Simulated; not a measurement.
# Ge6TeK2, PBE: a self-consistent calculation at fixed positions

Program: an electronic-structure code (development build), plane waves with its own PAW datasets. The cell is a known structure type with other elements put in, at an estimated volume. It was generated, and needn't be a real material.

## Input

Lengths are in Å, energies in eV and positions fractional. Keys for the starting density, mixing and convergence are left out.

```yaml
crystal:
  lattice:
    - [0.0, 4.785034, 4.785034]
    - [4.785034, 0.0, 4.785034]
    - [4.785034, 4.785034, 0.0]
  atoms:
    - { symbol: Ge, position: [0.7518, 0.2482, 0.2482] }
    - { symbol: Ge, position: [0.2482, 0.7518, 0.2482] }
    - { symbol: Ge, position: [0.2482, 0.7518, 0.7518] }
    - { symbol: Ge, position: [0.7518, 0.2482, 0.7518] }
    - { symbol: Ge, position: [0.2482, 0.2482, 0.7518] }
    - { symbol: Ge, position: [0.7518, 0.7518, 0.2482] }
    - { symbol: Te, position: [0.0, 0.0, 0.0] }
    - { symbol: K, position: [0.25, 0.25, 0.25] }
    - { symbol: K, position: [0.75, 0.75, 0.75] }
kpoints:
  mp_grid: { grid: [3, 3, 3], shift: [0.0, 0.0, 0.0] }
magnetization:
  spin_polarized: false
scf:
  occupations: { method: fermi_dirac, width: 0.1328 }
  lower_state_search: "off"
hamiltonian:
  pseudopotentials: { kind: paw }
  xc: pbe
basis:
  ecutwfc: 420
```

## Result

- Free energy: -35816.5961 eV per cell, -3979.6218 eV per atom (its zero depends on the PAW datasets)
- Energy extrapolated to zero smearing: -35816.3655 eV per cell
- Valence electrons: 118
- k-points at the start of the run: 4
- Spin: not polarised

Electrons near each atom are the smooth valence density's integral over a sphere (radii in Å: Ge 1.40, Te 1.40, K 1.40). The spheres may overlap, only waves up to 11 Å⁻¹ are summed, and the values aren't ionic charges.

| Atom | Electrons |
|---|---|
| Ge 1 | 12.82 |
| Ge 2 | 12.82 |
| Ge 3 | 12.82 |
| Ge 4 | 12.82 |
| Ge 5 | 12.82 |
| Ge 6 | 12.82 |
| Te 7 | 14.91 |
| K 8 | 7.85 |
| K 9 | 7.85 |

Long-wave Fourier components of the smooth valence density, as its integral over the cell times exp(-iG·r), in electrons:

| h k l | d, Å | Re | Im |
|---|---|---|---|
| 0 0 1 | 5.525 | 14.1 | 0.00 |
| 0 1 0 | 5.525 | 14.1 | 0.00 |
| 1 0 0 | 5.525 | 14.1 | 0.00 |
| 1 1 1 | 5.525 | 14.1 | 0.00 |
| 0 1 1 | 4.785 | 22.3 | 0.00 |
| 1 0 1 | 4.785 | 22.3 | 0.00 |
| 1 1 0 | 4.785 | 22.3 | 0.00 |
| 0 1 -1 | 3.384 | 0.79 | 0.00 |
| 1 0 -1 | 3.384 | 0.79 | 0.00 |
| 1 1 2 | 3.384 | 0.79 | 0.00 |
| 1 -1 0 | 3.384 | 0.79 | 0.00 |
| 1 2 1 | 3.384 | 0.79 | 0.00 |
| 2 1 1 | 3.384 | 0.79 | 0.00 |
| 1 1 -1 | 2.885 | 8.86 | 0.00 |

This state isn't known to be the ground state.
